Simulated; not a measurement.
# Cs2Au2S2, PBE: a self-consistent calculation at fixed positions

Program: an electronic-structure code (development build), plane waves with its own PAW datasets. The cell is a known structure type with other elements put in, at an estimated volume. It was generated, and needn't be a real material.

## Input

Lengths are in Å, energies in eV and positions fractional. Keys for the starting density, mixing and convergence are left out.

```yaml
crystal:
  lattice:
    - [3.570628, 4.298209, 0.0]
    - [3.570628, -4.298209, 0.0]
    - [0.0, 0.0, -6.83926]
  atoms:
    - { symbol: Cs, position: [0.3721, 0.6279, 0.75] }
    - { symbol: Cs, position: [0.6279, 0.3721, 0.25] }
    - { symbol: Au, position: [0.0, 0.0, 0.0] }
    - { symbol: Au, position: [0.0, 0.0, 0.5] }
    - { symbol: S, position: [0.8036, 0.1964, 0.75] }
    - { symbol: S, position: [0.1964, 0.8036, 0.25] }
kpoints:
  mp_grid: { grid: [4, 4, 3], shift: [0.5, 0.5, 0.0] }
magnetization:
  spin_polarized: false
scf:
  occupations: { method: fermi_dirac }
  lower_state_search: "off"
hamiltonian:
  pseudopotentials: { kind: paw }
  xc: pbe
basis:
  ecutwfc: 420
```

## Result

- Free energy: -39449.0101 eV per cell, -6574.8350 eV per atom (its zero depends on the PAW datasets)
- Energy extrapolated to zero smearing: -39449.0100 eV per cell
- Valence electrons: 68
- k-points at the start of the run: 12
- Spin: not polarised

Electrons near each atom are the smooth valence density's integral over a sphere (radii in Å: Cs 1.40, Au 1.40, S 1.32). The spheres may overlap, only waves up to 11 Å⁻¹ are summed, and the values aren't ionic charges.

| Atom | Electrons |
|---|---|
| Cs 1 | 6.69 |
| Cs 2 | 6.69 |
| Au 3 | 17.84 |
| Au 4 | 17.84 |
| S 5 | 5.33 |
| S 6 | 5.33 |

Long-wave Fourier components of the smooth valence density, as its integral over the cell times exp(-iG·r), in electrons:

| h k l | d, Å | Re | Im |
|---|---|---|---|
| 0 1 0 | 5.493 | 27.2 | 0.00 |
| 1 0 0 | 5.493 | 27.2 | 0.00 |
| 1 -1 0 | 4.298 | 22.8 | 0.00 |
| 0 1 1 | 4.283 | 0.48 | 0.00 |
| 0 1 -1 | 4.283 | -0.48 | 0.00 |
| 1 0 1 | 4.283 | -0.48 | 0.00 |
| 1 0 -1 | 4.283 | 0.48 | 0.00 |
| 1 -1 1 | 3.639 | -12.5 | 0.00 |
| 1 -1 -1 | 3.639 | 12.5 | 0.00 |
| 1 1 0 | 3.571 | 41.3 | 0.00 |
| 0 0 2 | 3.420 | 11.8 | 0.00 |
| 0 1 2 | 2.903 | 25.1 | 0.00 |
| 0 1 -2 | 2.903 | 25.1 | 0.00 |
| 1 0 2 | 2.903 | 25.1 | 0.00 |

This state isn't known to be the ground state.
